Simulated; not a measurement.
# Cu4SiHo, PBE: a self-consistent calculation at fixed positions

Program: an electronic-structure code (development build), plane waves with its own PAW datasets. The cell is a known structure type with other elements put in, then strained and with its atoms displaced. It was generated, and needn't be a real material.

## Input

Lengths are in Å, energies in eV and positions fractional. Keys for the starting density, mixing and convergence are left out.

```yaml
crystal:
  lattice:
    - [0.042644, 3.729851, 3.544585]
    - [3.43599, 0.019702, 3.567527]
    - [3.447306, 3.764109, 0.008386]
  atoms:
    - { symbol: Cu, position: [0.390025, 0.368848, 0.36954], spin: 2.53 }
    - { symbol: Cu, position: [0.883558, 0.332672, 0.366393], spin: -2.53 }
    - { symbol: Cu, position: [0.371657, 0.345462, 0.884755], spin: 2.53 }
    - { symbol: Cu, position: [0.36896, 0.897847, 0.380363], spin: -2.53 }
    - { symbol: Si, position: [0.009772, 0.006954, 0.972655] }
    - { symbol: Ho, position: [0.735149, 0.770181, 0.736535], spin: 0.2 }
kpoints:
  mp_grid: { grid: [5, 5, 4], shift: [0.0, 0.5, 0.5] }
magnetization:
  spin_polarized: true
scf:
  occupations: { method: fermi_dirac }
  lower_state_search: "off"
hamiltonian:
  pseudopotentials: { kind: paw }
  xc: pbe
basis:
  ecutwfc: 420
```

## Result

- Free energy: -38456.3778 eV per cell, -6409.3963 eV per atom (its zero depends on the PAW datasets)
- Valence electrons: 101
- Spin: collinear
- Total spin moment of the cell: about 3.6 μB

Electrons near each atom are the smooth valence density's integral over a sphere (radii in Å: Cu 1.40, Si 1.40, Ho 1.40). The spheres may overlap, only waves up to 11 Å⁻¹ are summed, and the values aren't ionic charges. The spin moments are the program's own, from other spheres that don't overlap.

| Atom | Electrons | Spin moment, μB |
|---|---|---|
| Cu 1 | 18.70 | 0.00 |
| Cu 2 | 18.73 | 0.00 |
| Cu 3 | 18.71 | 0.00 |
| Cu 4 | 18.72 | 0.00 |
| Si 5 | 3.06 | -0.01 |
| Ho 6 | 19.00 | 3.53 |

Long-wave Fourier components of the smooth valence density, as its integral over the cell times exp(-iG·r), in electrons:

| h k l | d, Å | Re | Im |
|---|---|---|---|
| 1 1 1 | 4.142 | -23.0 | 3.09 |
| 0 0 1 | 4.127 | -21.1 | -7.99 |
| 0 1 0 | 4.111 | -11.2 | -14.0 |
| 1 0 0 | 4.075 | -22.3 | -7.33 |
| 1 0 1 | 3.737 | -13.2 | -2.57 |
| 1 1 0 | 3.552 | -14.1 | 0.42 |
| 0 1 1 | 3.420 | -20.0 | 0.38 |
| 0 1 -1 | 2.580 | 12.6 | -1.56 |
| 2 1 1 | 2.569 | 12.6 | 1.32 |
| 1 1 2 | 2.542 | 11.5 | 2.36 |
| 1 -1 0 | 2.504 | 12.5 | 0.36 |
| 1 2 1 | 2.475 | 10.1 | 13.6 |
| 1 0 -1 | 2.453 | 12.0 | -0.41 |
| 1 0 2 | 2.233 | 18.5 | -29.4 |

This state isn't known to be the ground state. An open f shell has many self-consistent states, and a run often ends in a higher one.
